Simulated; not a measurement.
# PbReO3, Hartree-Fock: a self-consistent calculation at fixed positions

Program: an electronic-structure code (development build), plane waves with its own PAW datasets. The cell is a known structure type with other elements put in, at an estimated volume. It was generated, and needn't be a real material.

## Input

Lengths are in Å, energies in eV and positions fractional. Keys for the starting density, mixing and convergence are left out.

```yaml
crystal:
  lattice:
    - [3.872616, 0.0, 0.0]
    - [0.0, 3.872616, 0.0]
    - [0.0, 0.0, 4.138802]
  atoms:
    - { symbol: Pb, position: [0.0, 0.0, 0.0], spin: 0.0 }
    - { symbol: Re, position: [0.5, 0.5, 0.541], spin: 2.0 }
    - { symbol: O, position: [0.5, 0.5, 0.1148], spin: 0.0 }
    - { symbol: O, position: [0.5, 0.0, 0.6208], spin: 0.0 }
    - { symbol: O, position: [0.0, 0.5, 0.6208], spin: 0.0 }
kpoints:
  mp_grid: { grid: [5, 5, 4], shift: [0, 0, 0] }
magnetization:
  spin_polarized: true
scf:
  occupations: { method: fermi_dirac, width: 0.0369 }
hamiltonian:
  pseudopotentials: { kind: paw }
  xc: hf
basis:
  ecutwfc: 420
```

## Result

- Free energy: -24187.8239 eV per cell, -4837.5648 eV per atom (its zero depends on the PAW datasets)
- Energy extrapolated to zero smearing: -24187.8239 eV per cell
- Valence electrons: 47
- k-points at the start of the run: 18
- Spin: collinear
- Total spin moment of the cell: about 3.0 μB

Electrons near each atom are the smooth valence density's integral over a sphere (radii in Å: Pb 1.40, Re 1.40, O 0.95). The spheres may overlap, only waves up to 11 Å⁻¹ are summed, and the values aren't ionic charges. The spin moments are the program's own, from other spheres that don't overlap.

| Atom | Electrons | Spin moment, μB |
|---|---|---|
| Pb 1 | 11.76 | 0.00 |
| Re 2 | 14.47 | 1.25 |
| O 3 | 6.00 | 0.17 |
| O 4 | 5.99 | 0.08 |
| O 5 | 5.99 | 0.08 |

Long-wave Fourier components of the smooth valence density, as its integral over the cell times exp(-iG·r), in electrons:

| h k l | d, Å | Re | Im |
|---|---|---|---|
| 0 0 1 | 4.139 | -4.16 | 6.33 |
| 0 1 0 | 3.873 | -5.94 | 0.00 |
| 1 0 0 | 3.873 | -5.94 | 0.00 |
| 0 1 1 | 2.828 | 11.0 | 0.95 |
| 0 1 -1 | 2.828 | 11.0 | -0.95 |
| 1 0 1 | 2.828 | 11.0 | 0.95 |
| 1 0 -1 | 2.828 | 11.0 | -0.95 |
| 1 1 0 | 2.738 | 9.73 | 0.00 |
| 1 -1 0 | 2.738 | 9.73 | 0.00 |
| 1 1 1 | 2.284 | 7.86 | -6.10 |
| 1 1 -1 | 2.284 | 7.86 | 6.10 |
| 1 -1 1 | 2.284 | 7.86 | -6.10 |
| 1 -1 -1 | 2.284 | 7.86 | 6.10 |
| 0 0 2 | 2.069 | 9.61 | -12.3 |

A later search on this cell and these settings reached a state 18 meV per atom lower, so the state above isn't the ground state.
